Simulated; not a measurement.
# As6I2O2, r2SCAN: a self-consistent calculation at fixed positions

Program: an electronic-structure code (development build), plane waves with its own PAW datasets. The cell is a known structure type with other elements put in, at an estimated volume. It was generated, and needn't be a real material.

## Input

Lengths are in Å, energies in eV and positions fractional. Keys for the starting density, mixing and convergence are left out.

```yaml
crystal:
  lattice:
    - [3.394713, 5.879815, 0.0]
    - [-3.394713, 5.879815, 0.0]
    - [0.0, 0.0, 6.041955]
  atoms:
    - { symbol: As, position: [0.16078, 0.16078, 0.25] }
    - { symbol: As, position: [0.83922, 0.32156, 0.75] }
    - { symbol: As, position: [0.67844, 0.16078, 0.25] }
    - { symbol: As, position: [0.83922, 0.83922, 0.75] }
    - { symbol: As, position: [0.16078, 0.67844, 0.25] }
    - { symbol: As, position: [0.32156, 0.83922, 0.75] }
    - { symbol: I, position: [0.66667, 0.66666, 0.25] }
    - { symbol: I, position: [0.33333, 0.33334, 0.75] }
    - { symbol: O, position: [0.0, 0.0, 0.0] }
    - { symbol: O, position: [0.0, 0.0, 0.5] }
kpoints:
  mp_grid: { grid: [3, 3, 3], shift: [0.0, 0.0, 0.5] }
magnetization:
  spin_polarized: false
scf:
  occupations: { method: fermi_dirac }
  lower_state_search: "off"
hamiltonian:
  pseudopotentials: { kind: paw }
  xc: r2scan
basis:
  ecutwfc: 500
```

## Result

- Free energy: -45366.0095 eV per cell, -4536.6009 eV per atom (its zero depends on the PAW datasets)
- Energy extrapolated to zero smearing: -45365.8632 eV per cell
- Valence electrons: 136
- k-points at the start of the run: 6
- Spin: not polarised

Electrons near each atom are the smooth valence density's integral over a sphere (radii in Å: As 1.40, I 1.40, O 0.95). The spheres may overlap, only waves up to 11 Å⁻¹ are summed, and the values aren't ionic charges.

| Atom | Electrons |
|---|---|
| As 1 | 13.47 |
| As 2 | 13.47 |
| As 3 | 13.47 |
| As 4 | 13.47 |
| As 5 | 13.47 |
| As 6 | 13.47 |
| I 7 | 14.92 |
| I 8 | 14.92 |
| O 9 | 5.43 |
| O 10 | 5.43 |

Long-wave Fourier components of the smooth valence density, as its integral over the cell times exp(-iG·r), in electrons:

| h k l | d, Å | Re | Im |
|---|---|---|---|
| 0 1 0 | 5.880 | 13.1 | 0.00 |
| 1 0 0 | 5.880 | 13.1 | 0.00 |
| 1 1 0 | 5.880 | 13.1 | 0.00 |
| 0 1 1 | 4.214 | 3.20 | 0.00 |
| 0 1 -1 | 4.214 | -3.20 | 0.00 |
| 1 0 1 | 4.214 | 3.20 | 0.00 |
| 1 0 -1 | 4.214 | -3.20 | 0.00 |
| 1 1 1 | 4.214 | -3.20 | 0.00 |
| 1 1 -1 | 4.214 | 3.20 | 0.00 |
| 1 2 0 | 3.395 | 10.3 | 0.00 |
| 1 -1 0 | 3.395 | 10.3 | 0.00 |
| 2 1 0 | 3.395 | 10.3 | 0.00 |
| 0 0 2 | 3.021 | -71.6 | 0.00 |
| 0 2 0 | 2.940 | -30.3 | 0.00 |

This state isn't known to be the ground state.
